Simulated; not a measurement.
# Al15N16, r2SCAN: a self-consistent calculation at fixed positions

Program: an electronic-structure code (development build), plane waves with its own PAW datasets. The cell is a crystal's, with a point defect. It was generated, and needn't be a real material.

## Input

Lengths are in Å, energies in eV and positions fractional. Keys for the starting density, mixing and convergence are left out.

```yaml
crystal:
  lattice:
    - [6.16975228, 0.0, 0.0]
    - [-3.08487614, 5.34316221, 0.0]
    - [0.0, 0.0, 9.96414993]
  atoms:
    - { symbol: Al, position: [0.166666667, 0.833333333, 0.5] }
    - { symbol: Al, position: [0.166666667, 0.333333333, 0.0] }
    - { symbol: Al, position: [0.166666667, 0.333333333, 0.5] }
    - { symbol: Al, position: [0.666666667, 0.833333333, 0.0] }
    - { symbol: Al, position: [0.666666667, 0.833333333, 0.5] }
    - { symbol: Al, position: [0.666666667, 0.333333333, 0.0] }
    - { symbol: Al, position: [0.666666667, 0.333333333, 0.5] }
    - { symbol: Al, position: [0.333333333, 0.666666667, 0.25] }
    - { symbol: Al, position: [0.333333333, 0.666666667, 0.75] }
    - { symbol: Al, position: [0.333333333, 0.166666667, 0.25] }
    - { symbol: Al, position: [0.333333333, 0.166666667, 0.75] }
    - { symbol: Al, position: [0.833333333, 0.666666667, 0.25] }
    - { symbol: Al, position: [0.833333333, 0.666666667, 0.75] }
    - { symbol: Al, position: [0.833333333, 0.166666667, 0.25] }
    - { symbol: Al, position: [0.833333333, 0.166666667, 0.75] }
    - { symbol: "N", position: [0.166666667, 0.833333333, 0.1895], spin: 1.0 }
    - { symbol: "N", position: [0.166666667, 0.833333333, 0.6895] }
    - { symbol: "N", position: [0.166666667, 0.333333333, 0.1895] }
    - { symbol: "N", position: [0.166666667, 0.333333333, 0.6895] }
    - { symbol: "N", position: [0.666666667, 0.833333333, 0.1895] }
    - { symbol: "N", position: [0.666666667, 0.833333333, 0.6895] }
    - { symbol: "N", position: [0.666666667, 0.333333333, 0.1895] }
    - { symbol: "N", position: [0.666666667, 0.333333333, 0.6895] }
    - { symbol: "N", position: [0.333333333, 0.666666667, 0.4395] }
    - { symbol: "N", position: [0.333333333, 0.666666667, 0.9395], spin: -1.0 }
    - { symbol: "N", position: [0.333333333, 0.166666667, 0.4395] }
    - { symbol: "N", position: [0.333333333, 0.166666667, 0.9395], spin: -1.0 }
    - { symbol: "N", position: [0.833333333, 0.666666667, 0.4395] }
    - { symbol: "N", position: [0.833333333, 0.666666667, 0.9395], spin: -1.0 }
    - { symbol: "N", position: [0.833333333, 0.166666667, 0.4395] }
    - { symbol: "N", position: [0.833333333, 0.166666667, 0.9395] }
kpoints:
  mp_grid: { grid: [4, 4, 2], shift: [0.0, 0.0, 0.0] }
magnetization:
  spin_polarized: true
scf:
  occupations: { method: fermi_dirac }
  lower_state_search: "off"
hamiltonian:
  pseudopotentials: { kind: paw }
  xc: r2scan
basis:
  ecutwfc: 500
total_charge: -2
```

## Result

- Free energy: -14289.4687 eV per cell, -460.9506 eV per atom (its zero depends on the PAW datasets)
- Valence electrons: 127
- Spin: collinear
- Total spin moment of the cell: about -1.0 μB

Electrons near each atom are the smooth valence density's integral over a sphere (radii in Å: Al 1.40, N 1.02). The spheres may overlap, only waves up to 11 Å⁻¹ are summed, and the values aren't ionic charges. The spin moments are the program's own, from other spheres that don't overlap.

| Atom | Electrons | Spin moment, μB |
|---|---|---|
| Al 1 | 3.57 | 0.00 |
| Al 2 | 3.54 | 0.00 |
| Al 3 | 3.58 | 0.00 |
| Al 4 | 3.54 | 0.00 |
| Al 5 | 3.58 | 0.00 |
| Al 6 | 3.54 | 0.00 |
| Al 7 | 3.58 | 0.00 |
| Al 8 | 3.58 | 0.00 |
| Al 9 | 3.55 | 0.00 |
| Al 10 | 3.58 | 0.00 |
| Al 11 | 3.55 | 0.00 |
| Al 12 | 3.58 | 0.00 |
| Al 13 | 3.55 | 0.00 |
| Al 14 | 3.57 | 0.00 |
| Al 15 | 3.55 | 0.00 |
| N 16 | 5.07 | -0.02 |
| N 17 | 5.26 | 0.00 |
| N 18 | 5.26 | 0.00 |
| N 19 | 5.27 | 0.00 |
| N 20 | 5.26 | 0.00 |
| N 21 | 5.27 | 0.00 |
| N 22 | 5.26 | 0.00 |
| N 23 | 5.27 | 0.00 |
| N 24 | 5.26 | 0.00 |
| N 25 | 5.03 | -0.26 |
| N 26 | 5.26 | 0.00 |
| N 27 | 5.03 | -0.26 |
| N 28 | 5.26 | 0.00 |
| N 29 | 5.03 | -0.26 |
| N 30 | 5.27 | 0.00 |
| N 31 | 5.26 | 0.00 |

Long-wave Fourier components of the smooth valence density, as its integral over the cell times exp(-iG·r), in electrons:

| h k l | d, Å | Re | Im |
|---|---|---|---|
| 0 0 1 | 9.964 | -2.24 | -0.04 |
| 0 1 0 | 5.343 | -0.80 | -1.22 |
| 1 0 0 | 5.343 | -0.80 | 1.22 |
| 1 -1 0 | 5.343 | 0.80 | 1.22 |
| 0 0 2 | 4.982 | -1.47 | 0.08 |
| 0 1 1 | 4.709 | -0.60 | -1.24 |
| 0 1 -1 | 4.709 | -0.80 | -1.04 |
| 1 0 1 | 4.709 | -0.80 | 1.04 |
| 1 0 -1 | 4.709 | -0.60 | 1.24 |
| 1 -1 1 | 4.709 | 0.60 | 1.24 |
| 1 -1 -1 | 4.709 | 0.80 | 1.04 |
| 0 1 2 | 3.644 | -0.46 | -0.85 |
| 0 1 -2 | 3.644 | -0.51 | -0.71 |
| 1 0 2 | 3.644 | -0.51 | 0.71 |

This state isn't known to be the ground state.
